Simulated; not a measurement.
# I4Hg2, PBE: a self-consistent calculation at fixed positions

Program: an electronic-structure code (development build), plane waves with its own PAW datasets. The cell is a crystal's, with a point defect. It was generated, and needn't be a real material.

## Input

Lengths are in Å, energies in eV and positions fractional. Keys for the starting density, mixing and convergence are left out.

```yaml
crystal:
  lattice:
    - [4.668866, -0.053795, 0.006979]
    - [-0.053795, 4.320258, 0.070189]
    - [0.019707, 0.198198, 12.717492]
  atoms:
    - { symbol: I, position: [0.324788, 0.753026, 0.260961] }
    - { symbol: Hg, position: [0.717273, 0.213385, 0.766764] }
    - { symbol: I, position: [0.257457, 0.230898, 0.391624] }
    - { symbol: Hg, position: [0.256882, 0.225101, 0.903151] }
    - { symbol: I, position: [0.749572, 0.714811, 0.584502] }
    - { symbol: I, position: [0.705221, 0.742985, 0.111721] }
kpoints:
  mp_grid: { grid: [4, 4, 2], shift: [0.5, 0.5, 0.5] }
magnetization:
  spin_polarized: false
scf:
  occupations: { method: methfessel_paxton, width: 0.2668 }
  lower_state_search: "off"
hamiltonian:
  pseudopotentials: { kind: paw }
  xc: pbe
basis:
  ecutwfc: 420
```

## Result

- Free energy: -57675.8993 eV per cell, -9612.6499 eV per atom (its zero depends on the PAW datasets)
- Energy extrapolated to zero smearing: -57675.8954 eV per cell
- Valence electrons: 108
- k-points at the start of the run: 16
- Spin: not polarised

Electrons near each atom are the smooth valence density's integral over a sphere (radii in Å: I 1.40, Hg 1.40). The spheres may overlap, only waves up to 11 Å⁻¹ are summed, and the values aren't ionic charges.

| Atom | Electrons |
|---|---|
| I 1 | 15.17 |
| Hg 2 | 18.46 |
| I 3 | 15.09 |
| Hg 4 | 18.48 |
| I 5 | 15.02 |
| I 6 | 15.13 |

Long-wave Fourier components of the smooth valence density, as the integral over the cell of the density times exp(-iG·r), in electrons:

| h k l | d, Å | Re | Im |
|---|---|---|---|
| 0 0 1 | 12.713 | 2.39 | 1.47 |
| 0 0 2 | 6.356 | -13.0 | 9.20 |
| 1 0 0 | 4.668 | -14.4 | 0.94 |
| 1 0 1 | 4.387 | -27.2 | 2.77 |
| 1 0 -1 | 4.377 | 21.6 | -7.04 |
| 0 1 0 | 4.318 | 4.40 | -5.21 |
| 0 0 3 | 4.237 | -6.57 | 3.24 |
| 0 1 1 | 4.129 | 33.1 | -3.68 |
| 0 1 -1 | 4.049 | -26.6 | -8.82 |
| 1 0 2 | 3.769 | 52.8 | -2.55 |
| 1 0 -2 | 3.756 | -38.2 | -4.05 |
| 0 1 2 | 3.626 | 43.8 | 9.28 |
| 0 1 -2 | 3.520 | -50.2 | -4.51 |
| 1 -1 0 | 3.208 | 21.4 | 0.81 |

This state isn't known to be the ground state.
